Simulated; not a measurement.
# Se8Re4, a composed functional: a self-consistent calculation at fixed positions

Program: an electronic-structure code (development build), plane waves with its own PAW datasets. The cell is strained, with displaced atoms. It was generated, and needn't be a real material.

## Input

Lengths are in Å, energies in eV and positions fractional. Keys for the starting density, mixing and convergence are left out.

```yaml
crystal:
  lattice:
    - [6.671415, -0.002013, -0.00711]
    - [-3.175184, 5.750563, -0.009084]
    - [-0.218398, -2.098576, 6.351359]
  atoms:
    - { symbol: Se, position: [0.359349, 0.489729, 0.224276] }
    - { symbol: Se, position: [0.641837, 0.514982, 0.776883] }
    - { symbol: Re, position: [0.304519, 0.305826, 0.488763] }
    - { symbol: Re, position: [0.689699, 0.694607, 0.503599] }
    - { symbol: Se, position: [0.368097, 0.995391, 0.228718] }
    - { symbol: Se, position: [0.636111, 0.013258, 0.775203] }
    - { symbol: Se, position: [0.123005, 0.991876, 0.710078] }
    - { symbol: Se, position: [0.876058, 0.009093, 0.290309] }
    - { symbol: Se, position: [0.12718, 0.494854, 0.705413] }
    - { symbol: Se, position: [0.878583, 0.509016, 0.288438] }
    - { symbol: Re, position: [0.302539, 0.751407, 0.496202] }
    - { symbol: Re, position: [0.699681, 0.251797, 0.507199] }
kpoints:
  mp_grid: { grid: [3, 4, 3], shift: [0.5, 0.0, 0.0] }
magnetization:
  spin_polarized: false
scf:
  occupations: { method: fermi_dirac }
  lower_state_search: "off"
hamiltonian:
  pseudopotentials: { kind: paw }
  xc: { exchange: { b88: 0.46, slater: 0.54 }, correlation: pbe }
basis:
  ecutwfc: 420
```

## Result

- Free energy: -86053.6355 eV per cell, -7171.1363 eV per atom (its zero depends on the PAW datasets)
- Energy extrapolated to zero smearing: -86053.6289 eV per cell
- Valence electrons: 188
- k-points at the start of the run: 19
- Spin: not polarised

Electrons near each atom are the smooth valence density's integral over a sphere (radii in Å: Se 1.40, Re 1.40). The spheres may overlap, only waves up to 11 Å⁻¹ are summed, and the values aren't ionic charges.

| Atom | Electrons |
|---|---|
| Se 1 | 15.52 |
| Se 2 | 15.44 |
| Re 3 | 14.10 |
| Re 4 | 14.07 |
| Se 5 | 15.20 |
| Se 6 | 15.17 |
| Se 7 | 15.05 |
| Se 8 | 15.09 |
| Se 9 | 15.38 |
| Se 10 | 15.30 |
| Re 11 | 14.03 |
| Re 12 | 13.99 |

Long-wave Fourier components of the smooth valence density, as its integral over the cell times exp(-iG·r), in electrons:

| h k l | d, Å | Re | Im |
|---|---|---|---|
| 0 0 1 | 6.347 | -57.3 | -0.55 |
| 1 0 0 | 5.735 | -13.1 | -0.10 |
| 1 -1 0 | 5.644 | 0.81 | 0.59 |
| 0 1 0 | 5.455 | -8.37 | -0.08 |
| 0 1 -1 | 4.989 | 8.99 | -0.41 |
| 1 0 -1 | 4.721 | 5.93 | 0.73 |
| 1 -1 1 | 4.548 | 0.03 | -1.14 |
| 1 -1 -1 | 3.950 | -1.34 | -0.19 |
| 1 0 1 | 3.905 | -5.16 | 0.90 |
| 0 1 1 | 3.611 | 5.55 | 0.12 |
| 2 -1 0 | 3.333 | 5.92 | -0.30 |
| 1 1 -1 | 3.282 | -4.40 | -1.15 |
| 0 1 -2 | 3.220 | -6.80 | -0.72 |
| 1 1 0 | 3.217 | 2.49 | 0.34 |

This state isn't known to be the ground state.
